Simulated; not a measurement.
# Mn3Ge6, RPBE: a self-consistent calculation at fixed positions

Program: an electronic-structure code (development build), plane waves with its own PAW datasets. The cell is a known structure type with other elements put in, at an estimated volume. It was generated, and needn't be a real material.

## Input

Lengths are in Å, energies in eV and positions fractional. Keys for the starting density, mixing and convergence are left out.

```yaml
crystal:
  lattice:
    - [2.420495, 4.192418, 0.0]
    - [-2.420495, 4.192418, 0.0]
    - [0.0, 0.0, 6.6103]
  atoms:
    - { symbol: Mn, position: [0.5, 0.5, 0.5] }
    - { symbol: Mn, position: [0.5, 0.0, 0.83333] }
    - { symbol: Mn, position: [0.0, 0.5, 0.16667] }
    - { symbol: Ge, position: [0.16667, 0.16667, 0.5] }
    - { symbol: Ge, position: [0.83333, 0.33334, 0.83333] }
    - { symbol: Ge, position: [0.66666, 0.16667, 0.16667] }
    - { symbol: Ge, position: [0.83333, 0.83333, 0.5] }
    - { symbol: Ge, position: [0.16667, 0.66666, 0.83333] }
    - { symbol: Ge, position: [0.33334, 0.83333, 0.16667] }
kpoints:
  mp_grid: { grid: [4, 4, 3], shift: [0.0, 0.0, 0.0] }
magnetization:
  spin_polarized: false
scf:
  occupations: { method: fermi_dirac }
  lower_state_search: "off"
hamiltonian:
  pseudopotentials: { kind: paw }
  xc: rpbe
basis:
  ecutwfc: 420
```

## Result

- Free energy: -37512.5732 eV per cell, -4168.0637 eV per atom (its zero depends on the PAW datasets)
- Energy extrapolated to zero smearing: -37512.3998 eV per cell
- Valence electrons: 129
- k-points at the start of the run: 8
- Spin: not polarised

Electrons near each atom are the smooth valence density's integral over a sphere (radii in Å: Mn 1.40, Ge 1.40). The spheres may overlap, only waves up to 11 Å⁻¹ are summed, and the values aren't ionic charges.

| Atom | Electrons |
|---|---|
| Mn 1 | 14.54 |
| Mn 2 | 14.54 |
| Mn 3 | 14.54 |
| Ge 4 | 13.11 |
| Ge 5 | 13.11 |
| Ge 6 | 13.11 |
| Ge 7 | 13.11 |
| Ge 8 | 13.11 |
| Ge 9 | 13.11 |

Long-wave Fourier components of the smooth valence density, as its integral over the cell times exp(-iG·r), in electrons:

| h k l | d, Å | Re | Im |
|---|---|---|---|
| 0 1 0 | 4.192 | -0.98 | 0.00 |
| 1 0 0 | 4.192 | -0.98 | 0.00 |
| 1 1 0 | 4.192 | -0.98 | 0.00 |
| 0 1 1 | 3.540 | 0.94 | 1.63 |
| 0 1 -1 | 3.540 | 0.94 | -1.63 |
| 1 0 1 | 3.540 | 0.94 | -1.63 |
| 1 0 -1 | 3.540 | 0.94 | 1.63 |
| 1 1 1 | 3.540 | -1.88 | 0.00 |
| 1 1 -1 | 3.540 | -1.88 | 0.00 |
| 0 1 2 | 2.596 | -0.61 | 1.06 |
| 0 1 -2 | 2.596 | -0.61 | -1.06 |
| 1 0 2 | 2.596 | -0.61 | -1.06 |
| 1 0 -2 | 2.596 | -0.61 | 1.06 |
| 1 1 2 | 2.596 | 1.22 | 0.00 |

This state isn't known to be the ground state.
